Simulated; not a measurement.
# Na6P2Se8, PBE: a self-consistent calculation at fixed positions

Program: an electronic-structure code (development build), plane waves with its own PAW datasets. The cell is a known structure type with other elements put in, then strained and with its atoms displaced. It was generated, and needn't be a real material.

## Input

Lengths are in Å, energies in eV and positions fractional. Keys for the starting density, mixing and convergence are left out.

```yaml
crystal:
  lattice:
    - [7.268918, 0.056453, 0.036844]
    - [0.056453, 7.304399, -0.04507]
    - [0.037503, -0.045876, 7.342729]
  atoms:
    - { symbol: Na, position: [0.004341, 0.498157, 0.422879] }
    - { symbol: Na, position: [0.515483, 0.009394, 0.577172] }
    - { symbol: Na, position: [0.473463, 0.01513, 0.051381] }
    - { symbol: Na, position: [0.982674, 0.497037, 0.953091] }
    - { symbol: Na, position: [0.015841, 0.008607, 0.997112] }
    - { symbol: Na, position: [0.501569, 0.504652, 0.487927] }
    - { symbol: P, position: [0.003707, 0.98089, 0.502268] }
    - { symbol: P, position: [0.46561, 0.50619, 0.007117] }
    - { symbol: Se, position: [0.324076, 0.320835, 0.177915] }
    - { symbol: Se, position: [0.355934, 0.707638, 0.79318] }
    - { symbol: Se, position: [0.692628, 0.642367, 0.16847] }
    - { symbol: Se, position: [0.649076, 0.31997, 0.820306] }
    - { symbol: Se, position: [0.821873, 0.12446, 0.335535] }
    - { symbol: Se, position: [0.876278, 0.813848, 0.658563] }
    - { symbol: Se, position: [0.18893, 0.857597, 0.305441] }
    - { symbol: Se, position: [0.138732, 0.200525, 0.668886] }
kpoints:
  mp_grid: { grid: [3, 3, 3], shift: [0.5, 0.5, 0.0] }
magnetization:
  spin_polarized: false
scf:
  occupations: { method: cold, width: 0.0149 }
  lower_state_search: "off"
hamiltonian:
  pseudopotentials: { kind: paw }
  xc: pbe
basis:
  ecutwfc: 420
```

## Result

- Free energy: -54192.2520 eV per cell, -3387.0158 eV per atom (its zero depends on the PAW datasets)
- Energy extrapolated to zero smearing: -54192.2520 eV per cell
- Valence electrons: 192
- k-points at the start of the run: 14
- Spin: not polarised

Electrons near each atom are the smooth valence density's integral over a sphere (radii in Å: Na 1.40, P 1.39, Se 1.40). The spheres may overlap, only waves up to 11 Å⁻¹ are summed, and the values aren't ionic charges.

| Atom | Electrons |
|---|---|
| Na 1 | 8.24 |
| Na 2 | 8.23 |
| Na 3 | 8.29 |
| Na 4 | 8.22 |
| Na 5 | 8.24 |
| Na 6 | 8.25 |
| P 7 | 5.83 |
| P 8 | 4.92 |
| Se 9 | 15.20 |
| Se 10 | 15.02 |
| Se 11 | 15.07 |
| Se 12 | 15.04 |
| Se 13 | 15.27 |
| Se 14 | 15.47 |
| Se 15 | 15.20 |
| Se 16 | 15.10 |

Long-wave Fourier components of the smooth valence density, as the integral over the cell of the density times exp(-iG·r), in electrons:

| h k l | d, Å | Re | Im |
|---|---|---|---|
| 0 0 1 | 7.342 | -2.79 | -0.64 |
| 0 1 0 | 7.303 | 4.22 | -1.46 |
| 1 0 0 | 7.268 | 2.46 | -1.94 |
| 0 1 -1 | 5.211 | -14.0 | -1.57 |
| 1 1 0 | 5.192 | 16.0 | -2.82 |
| 1 0 1 | 5.192 | -17.4 | -3.15 |
| 0 1 1 | 5.146 | -15.3 | -3.24 |
| 1 0 -1 | 5.139 | -15.8 | -0.19 |
| 1 -1 0 | 5.112 | 17.8 | -6.66 |
| 1 1 -1 | 4.242 | -5.08 | -10.1 |
| 1 1 1 | 4.236 | -2.45 | -3.24 |
| 1 -1 1 | 4.227 | -5.79 | -14.5 |
| 1 -1 -1 | 4.164 | 2.00 | -3.08 |
| 0 0 2 | 3.671 | -20.3 | -6.48 |

This state isn't known to be the ground state.
